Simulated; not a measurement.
# Ag4Y2, PBEsol with spin-orbit coupling: a self-consistent calculation at fixed positions

Program: an electronic-structure code (development build), plane waves with its own PAW datasets. The cell is a known structure type with other elements put in, at an estimated volume, with no exact symmetry. It was generated, and needn't be a real material.

## Input

Lengths are in Å, energies in eV and positions fractional. Keys for the starting density, mixing and convergence are left out.

```yaml
crystal:
  lattice:
    - [4.25806736, -0.00847965, 0.00565377]
    - [2.1443716, -7.62673462, 0.01429817]
    - [-0.0055292, 0.00620227, -4.16039615]
  atoms:
    - { symbol: Ag, position: [0.460356, 0.134774, 0.736239] }
    - { symbol: Ag, position: [0.582088, 0.842742, 0.265548] }
    - { symbol: "Y", position: [0.081838, 0.791189, 0.764292] }
    - { symbol: "Y", position: [0.892566, 0.195375, 0.220826] }
    - { symbol: Ag, position: [0.756838, 0.498588, 0.738206] }
    - { symbol: Ag, position: [0.262988, 0.488744, 0.255607] }
kpoints:
  mp_grid: { grid: [5, 3, 4], shift: [0.5, 0.0, 0.0] }
magnetization:
  noncollinear: true
  spin_orbit: true
scf:
  occupations: { method: gaussian, width: 0.218 }
hamiltonian:
  pseudopotentials: { kind: paw_fr }
  xc: pbesol
basis:
  ecutwfc: 420
```

## Result

- Free energy: -37690.5513 eV per cell, -6281.7585 eV per atom (its zero depends on the PAW datasets)
- Energy extrapolated to zero smearing: -37690.5047 eV per cell
- Valence electrons: 98
- k-points at the start of the run: 31
- Spin: spinor wavefunctions, with every site's spin moment under 0.01 μB

Electrons near each atom are the smooth valence density's integral over a sphere (radii in Å: Ag 1.40, Y 1.40). The spheres may overlap, only waves up to 11 Å⁻¹ are summed, and the values aren't ionic charges.

| Atom | Electrons |
|---|---|
| Ag 1 | 18.09 |
| Ag 2 | 18.08 |
| Y 3 | 8.82 |
| Y 4 | 8.82 |
| Ag 5 | 18.04 |
| Ag 6 | 18.03 |

Long-wave Fourier components of the smooth valence density, as the integral over the cell of the density times exp(-iG·r), in electrons:

| h k l | d, Å | Re | Im |
|---|---|---|---|
| 0 1 0 | 7.622 | -8.27 | 0.35 |
| 0 0 1 | 4.160 | -2.53 | 0.08 |
| 1 1 0 | 4.105 | -15.4 | 3.02 |
| 1 0 0 | 4.097 | -16.8 | 4.73 |
| 0 2 0 | 3.811 | 10.7 | 0.33 |
| 0 1 -1 | 3.656 | -9.21 | -1.86 |
| 0 1 1 | 3.647 | 10.2 | 0.38 |
| 1 2 0 | 3.270 | -6.10 | -0.68 |
| 1 -1 0 | 3.257 | -8.95 | 1.21 |
| 1 1 -1 | 2.927 | -2.90 | 0.75 |
| 1 0 -1 | 2.922 | 13.1 | -1.27 |
| 1 1 1 | 2.917 | 8.99 | -0.21 |
| 1 0 1 | 2.917 | -6.80 | 0.34 |
| 0 2 -1 | 2.814 | -20.7 | -3.30 |

This state isn't known to be the ground state.
